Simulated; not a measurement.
# Sb4I4Te4, r2SCAN: a self-consistent calculation at fixed positions

Program: an electronic-structure code (development build), plane waves with its own PAW datasets. The cell is a crystal's, with a point defect. It was generated, and needn't be a real material.

## Input

Lengths are in Å, energies in eV and positions fractional. Keys for the starting density, mixing and convergence are left out.

```yaml
crystal:
  lattice:
    - [8.936577, -0.050201, -0.277418]
    - [-0.023819, 4.266392, 0.026774]
    - [-0.332085, 0.067548, 10.662586]
  atoms:
    - { symbol: Sb, position: [0.114892, 0.337486, 0.128231] }
    - { symbol: Sb, position: [0.4245, 0.761447, 0.656308] }
    - { symbol: I, position: [0.587792, 0.206995, 0.380113] }
    - { symbol: Sb, position: [0.894184, 0.802438, 0.884895] }
    - { symbol: Te, position: [0.823097, 0.285212, 0.072824] }
    - { symbol: Te, position: [0.6601, 0.688726, 0.52608] }
    - { symbol: Te, position: [0.330708, 0.234982, 0.456251] }
    - { symbol: Te, position: [0.164269, 0.831006, 0.99019] }
    - { symbol: Sb, position: [0.498196, 0.258463, 0.830947] }
    - { symbol: I, position: [0.963042, 0.814103, 0.352765] }
    - { symbol: I, position: [0.026634, 0.156049, 0.6952] }
    - { symbol: I, position: [0.493273, 0.716034, 0.215473] }
kpoints:
  mp_grid: { grid: [2, 4, 2], shift: [0.5, 0.5, 0.5] }
magnetization:
  spin_polarized: false
scf:
  occupations: { method: fermi_dirac }
  lower_state_search: "off"
hamiltonian:
  pseudopotentials: { kind: paw }
  xc: r2scan
basis:
  ecutwfc: 500
```

## Result

- Free energy: -84081.7019 eV per cell, -7006.8085 eV per atom (its zero depends on the PAW datasets)
- Energy extrapolated to zero smearing: -84081.6274 eV per cell
- Valence electrons: 192
- k-points at the start of the run: 8
- Spin: not polarised

Electrons near each atom are the smooth valence density's integral over a sphere (radii in Å: Sb 1.40, I 1.40, Te 1.40). The spheres may overlap, only waves up to 11 Å⁻¹ are summed, and the values aren't ionic charges.

| Atom | Electrons |
|---|---|
| Sb 1 | 13.20 |
| Sb 2 | 13.13 |
| I 3 | 15.29 |
| Sb 4 | 13.04 |
| Te 5 | 14.12 |
| Te 6 | 14.27 |
| Te 7 | 14.19 |
| Te 8 | 14.34 |
| Sb 9 | 13.00 |
| I 10 | 15.06 |
| I 11 | 15.10 |
| I 12 | 15.19 |

Long-wave Fourier components of the smooth valence density, as its integral over the cell times exp(-iG·r), in electrons:

| h k l | d, Å | Re | Im |
|---|---|---|---|
| 0 0 1 | 10.647 | -4.80 | -8.52 |
| 1 0 0 | 8.923 | -4.01 | 1.59 |
| 1 0 -1 | 7.058 | 29.4 | -6.72 |
| 1 0 1 | 6.639 | 37.7 | -1.92 |
| 0 0 2 | 5.323 | 7.62 | 5.50 |
| 1 0 -2 | 4.702 | 18.5 | 8.13 |
| 2 0 0 | 4.462 | 40.5 | -1.09 |
| 1 0 2 | 4.452 | -4.90 | -3.91 |
| 0 1 0 | 4.266 | 10.7 | 0.51 |
| 2 0 -1 | 4.209 | 2.75 | -4.66 |
| 2 0 1 | 4.027 | -19.7 | 5.99 |
| 0 1 1 | 3.977 | -4.13 | 8.03 |
| 0 1 -1 | 3.943 | -3.11 | -11.6 |
| 1 -1 0 | 3.865 | 18.4 | -5.55 |

This state isn't known to be the ground state.
